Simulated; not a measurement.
# Ti2C2S6, revPBE +U: a self-consistent calculation at fixed positions

Program: an electronic-structure code (development build), plane waves with its own PAW datasets. The cell is a known structure type with other elements put in, at an estimated volume. It was generated, and needn't be a real material.

## Input

Lengths are in Å, energies in eV and positions fractional. Keys for the starting density, mixing and convergence are left out.

```yaml
crystal:
  lattice:
    - [5.44829936, 0.0, 0.0]
    - [-2.72415018, 4.71836667, 0.0]
    - [-2.72415018, 1.57278922, 5.23118044]
  atoms:
    - { symbol: Ti, position: [0.0, 0.0, 0.0] }
    - { symbol: Ti, position: [0.5, 0.5, 0.5] }
    - { symbol: C, position: [0.25, 0.75, 0.75] }
    - { symbol: C, position: [0.75, 0.25, 0.25] }
    - { symbol: S, position: [0.5404, 0.75, 0.75] }
    - { symbol: S, position: [0.25, 0.0404, 0.75] }
    - { symbol: S, position: [0.9596, 0.4596, 0.75] }
    - { symbol: S, position: [0.4596, 0.25, 0.25] }
    - { symbol: S, position: [0.75, 0.9596, 0.25] }
    - { symbol: S, position: [0.0404, 0.5404, 0.25] }
kpoints:
  mp_grid: { grid: [4, 4, 4], shift: [0.0, 0.0, 0.5] }
magnetization:
  spin_polarized: false
scf:
  occupations: { method: fermi_dirac }
  lower_state_search: "off"
hamiltonian:
  pseudopotentials: { kind: paw }
  xc: revpbe
  hubbard: { projectors: atomic, sites: [{ species: Ti, l: d, u_eff: 3.78 }] }
basis:
  ecutwfc: 420
```

## Result

- Free energy: -10926.0806 eV per cell, -1092.6081 eV per atom (its zero depends on the PAW datasets)
- Energy extrapolated to zero smearing: -10925.9866 eV per cell
- Valence electrons: 68
- k-points at the start of the run: 10
- Spin: not polarised

Electrons near each atom are the smooth valence density's integral over a sphere (radii in Å: Ti 1.40, C 1.06, S 1.32). The spheres may overlap, only waves up to 11 Å⁻¹ are summed, and the values aren't ionic charges.

| Atom | Electrons |
|---|---|
| Ti 1 | 11.47 |
| Ti 2 | 11.47 |
| C 3 | 4.95 |
| C 4 | 4.95 |
| S 5 | 6.11 |
| S 6 | 6.11 |
| S 7 | 6.11 |
| S 8 | 6.11 |
| S 9 | 6.11 |
| S 10 | 6.11 |

Eigenvalues of the Hubbard occupation matrices (for one spin):

- Ti 1 3d: 0.33 0.33 0.35 0.53 0.53
- Ti 2 3d: 0.33 0.33 0.35 0.53 0.53

Long-wave Fourier components of the smooth valence density, as its integral over the cell times exp(-iG·r), in electrons:

| h k l | d, Å | Re | Im |
|---|---|---|---|
| 0 1 1 | 4.044 | 8.11 | 0.00 |
| 1 -1 0 | 4.044 | 8.11 | 0.00 |
| 1 0 -1 | 4.044 | 8.11 | 0.00 |
| 0 1 -1 | 3.017 | 21.9 | 0.00 |
| 1 0 1 | 3.017 | 21.9 | 0.00 |
| 1 -1 -2 | 3.017 | 21.9 | 0.00 |
| 1 1 0 | 2.724 | 11.6 | 0.00 |
| 1 -2 -1 | 2.724 | 11.6 | 0.00 |
| 2 -1 -1 | 2.724 | 11.6 | 0.00 |
| 0 0 2 | 2.616 | -2.68 | 0.00 |
| 1 -2 0 | 2.416 | 8.12 | 0.00 |
| 1 1 1 | 2.416 | 8.12 | 0.00 |
| 1 1 -1 | 2.416 | -8.12 | 0.00 |
| 1 -2 -2 | 2.416 | -8.12 | 0.00 |

A later search on this cell and these settings reached a state 1.9 meV per atom lower, so the state above isn't the ground state.
